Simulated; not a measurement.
# As2Li2O6, a composed functional: a self-consistent calculation at fixed positions

Program: an electronic-structure code (development build), plane waves with its own PAW datasets. The cell is strained, with displaced atoms. It was generated, and needn't be a real material.

## Input

Lengths are in Å, energies in eV and positions fractional. Keys for the starting density, mixing and convergence are left out.

```yaml
crystal:
  lattice:
    - [2.418981, 4.216367, -0.049237]
    - [-2.502342, 4.264496, -0.075085]
    - [0.053252, -2.897667, 4.664849]
  atoms:
    - { symbol: As, position: [0.360188, 0.311362, 0.976516] }
    - { symbol: As, position: [0.629934, 0.645205, 0.972716] }
    - { symbol: Li, position: [0.144659, 0.122877, 0.412383] }
    - { symbol: Li, position: [0.830372, 0.85259, 0.564512] }
    - { symbol: O, position: [0.290977, 0.540561, 0.822795] }
    - { symbol: O, position: [0.970605, 0.298205, 0.848123] }
    - { symbol: O, position: [0.608456, 0.964053, 0.791427] }
    - { symbol: O, position: [0.737124, 0.413406, 0.161758] }
    - { symbol: O, position: [0.058755, 0.677224, 0.193901] }
    - { symbol: O, position: [0.498292, 0.035824, 0.219776] }
kpoints:
  mp_grid: { grid: [5, 5, 4], shift: [0.0, 0.5, 0.5] }
magnetization:
  spin_polarized: false
scf:
  occupations: { method: fermi_dirac }
  lower_state_search: "off"
hamiltonian:
  pseudopotentials: { kind: paw }
  xc: { exchange: pbe, correlation: vwn5 }
basis:
  ecutwfc: 420
```

## Result

- Free energy: -13645.8506 eV per cell, -1364.5851 eV per atom (its zero depends on the PAW datasets)
- Energy extrapolated to zero smearing: -13645.8500 eV per cell
- Valence electrons: 72
- k-points at the start of the run: 50
- Spin: not polarised

Electrons near each atom are the smooth valence density's integral over a sphere (radii in Å: As 1.40, Li 1.40, O 0.95). The spheres may overlap, only waves up to 11 Å⁻¹ are summed, and the values aren't ionic charges.

| Atom | Electrons |
|---|---|
| As 1 | 17.60 |
| As 2 | 16.96 |
| Li 3 | 2.93 |
| Li 4 | 3.59 |
| O 5 | 6.23 |
| O 6 | 5.96 |
| O 7 | 5.86 |
| O 8 | 6.04 |
| O 9 | 5.80 |
| O 10 | 5.81 |

Long-wave Fourier components of the smooth valence density, as the integral over the cell of the density times exp(-iG·r), in electrons:

| h k l | d, Å | Re | Im |
|---|---|---|---|
| 0 0 1 | 4.622 | 32.3 | 2.84 |
| 1 1 -1 | 4.087 | -4.96 | -0.49 |
| 0 1 0 | 4.072 | -11.6 | -2.94 |
| 1 0 0 | 4.031 | -13.6 | 2.20 |
| 0 1 -1 | 3.689 | -18.2 | -1.90 |
| 1 0 -1 | 3.614 | -15.6 | 3.05 |
| 1 1 0 | 3.569 | -12.7 | 2.30 |
| 1 1 -2 | 2.723 | -4.34 | -2.90 |
| 1 0 1 | 2.671 | -11.0 | -1.80 |
| 0 1 1 | 2.665 | -13.0 | -4.71 |
| 1 2 -1 | 2.471 | 10.6 | 2.64 |
| 1 -1 0 | 2.460 | 7.44 | 1.67 |
| 2 1 -1 | 2.430 | 9.54 | 2.13 |
| 0 1 -2 | 2.355 | -12.1 | 0.08 |

This state isn't known to be the ground state.
